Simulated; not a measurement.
# CaAuIn, PBE: a self-consistent calculation at fixed positions

Program: an electronic-structure code (development build), plane waves with its own PAW datasets. The cell is a known structure type with other elements put in, then strained and with its atoms displaced. It was generated, and needn't be a real material.

## Input

Lengths are in Å, energies in eV and positions fractional. Keys for the starting density, mixing and convergence are left out.

```yaml
crystal:
  lattice:
    - [-0.006871, 3.320723, 3.326808]
    - [3.321234, -0.004883, 3.32482]
    - [3.338574, 3.336075, -0.022223]
  atoms:
    - { symbol: Ca, position: [0.993853, 0.0559, 0.026429] }
    - { symbol: Au, position: [0.198217, 0.257931, 0.289415] }
    - { symbol: In, position: [0.53051, 0.508881, 0.465746] }
kpoints:
  mp_grid: { grid: [5, 5, 5], shift: [0.0, 0.0, 0.0] }
magnetization:
  spin_polarized: false
scf:
  occupations: { method: fermi_dirac }
  lower_state_search: "off"
hamiltonian:
  pseudopotentials: { kind: paw }
  xc: pbe
basis:
  ecutwfc: 420
```

## Result

- Free energy: -20565.0831 eV per cell, -6855.0277 eV per atom (its zero depends on the PAW datasets)
- Energy extrapolated to zero smearing: -20565.0515 eV per cell
- Valence electrons: 42
- k-points at the start of the run: 63
- Spin: not polarised

Electrons near each atom are the smooth valence density's integral over a sphere (radii in Å: Ca 1.40, Au 1.40, In 1.40). The spheres may overlap, only waves up to 11 Å⁻¹ are summed, and the values aren't ionic charges.

| Atom | Electrons |
|---|---|
| Ca 1 | 8.63 |
| Au 2 | 18.02 |
| In 3 | 11.56 |

Long-wave Fourier components of the smooth valence density, as its integral over the cell times exp(-iG·r), in electrons:

| h k l | d, Å | Re | Im |
|---|---|---|---|
| 0 0 1 | 3.870 | -5.74 | -16.7 |
| 1 0 0 | 3.847 | 2.31 | -11.3 |
| 0 1 0 | 3.844 | -3.44 | -15.8 |
| 1 1 1 | 3.836 | -3.56 | 11.2 |
| 1 1 0 | 3.337 | 1.49 | -7.37 |
| 0 1 1 | 3.333 | 1.18 | 2.05 |
| 1 0 1 | 3.331 | 1.52 | -1.58 |
| 1 0 -1 | 2.367 | 17.4 | 3.46 |
| 0 1 -1 | 2.365 | 18.9 | -0.65 |
| 1 1 2 | 2.360 | 18.1 | -3.52 |
| 1 -1 0 | 2.352 | 18.2 | 4.19 |
| 2 1 1 | 2.350 | 18.0 | -0.06 |
| 1 2 1 | 2.350 | 17.7 | -3.95 |
| 1 1 -1 | 2.020 | 2.93 | -4.50 |

This state isn't known to be the ground state.
